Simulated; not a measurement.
# K2H4, PBE: a self-consistent calculation at fixed positions

Program: an electronic-structure code (development build), plane waves with its own PAW datasets. The cell is a crystal's, with a point defect. It was generated, and needn't be a real material.

## Input

Lengths are in Å, energies in eV and positions fractional. Keys for the starting density, mixing and convergence are left out.

```yaml
crystal:
  lattice:
    - [-0.060048, 3.917336, -0.004341]
    - [4.064176, -0.060048, -0.052904]
    - [2.091144, 1.935954, -6.675115]
  atoms:
    - { symbol: K, position: [0.369604, 0.324612, 0.307225] }
    - { symbol: K, position: [0.642893, 0.645045, 0.698354] }
    - { symbol: H, position: [0.166594, 0.18222, 0.686051] }
    - { symbol: H, position: [0.867287, 0.838414, 0.289188] }
    - { symbol: H, position: [0.514226, 0.005209, 0.008691] }
    - { symbol: H, position: [0.998853, 0.506697, 0.007736] }
kpoints:
  mp_grid: { grid: [5, 5, 3], shift: [0.5, 0.5, 0.0] }
magnetization:
  spin_polarized: false
scf:
  occupations: { method: fermi_dirac }
  lower_state_search: "off"
hamiltonian:
  pseudopotentials: { kind: paw }
  xc: pbe
total_charge: -1
basis:
  ecutwfc: 420
```

## Result

- Free energy: -3133.8515 eV per cell, -522.3086 eV per atom (its zero depends on the PAW datasets)
- Energy extrapolated to zero smearing: -3133.8095 eV per cell
- Valence electrons: 23
- k-points at the start of the run: 38
- Spin: not polarised

Electrons near each atom are the smooth valence density's integral over a sphere (radii in Å: K 1.40, H 0.66). The spheres may overlap, only waves up to 11 Å⁻¹ are summed, and the values aren't ionic charges.

| Atom | Electrons |
|---|---|
| K 1 | 7.90 |
| K 2 | 7.89 |
| H 3 | 0.62 |
| H 4 | 0.60 |
| H 5 | 0.54 |
| H 6 | 0.55 |

Long-wave Fourier components of the smooth valence density, as its integral over the cell times exp(-iG·r), in electrons:

| h k l | d, Å | Re | Im |
|---|---|---|---|
| 0 0 1 | 6.645 | -3.72 | -0.07 |
| 0 1 1 | 3.913 | -6.19 | -0.56 |
| 0 1 0 | 3.856 | -5.58 | -0.69 |
| 1 0 1 | 3.759 | -4.77 | 0.41 |
| 1 0 0 | 3.753 | -6.66 | 0.25 |
| 0 0 2 | 3.322 | -8.24 | -0.07 |
| 0 1 2 | 3.034 | 8.11 | 0.46 |
| 0 1 -1 | 2.955 | 8.09 | 1.31 |
| 1 0 2 | 2.938 | 8.24 | -0.71 |
| 1 0 -1 | 2.930 | 7.74 | 0.13 |
| 1 -1 0 | 2.863 | 9.73 | -1.35 |
| 1 1 1 | 2.778 | 9.64 | 0.38 |
| 1 -1 -1 | 2.645 | -3.31 | 0.16 |
| 1 -1 1 | 2.613 | -6.05 | 0.69 |

This state isn't known to be the ground state.
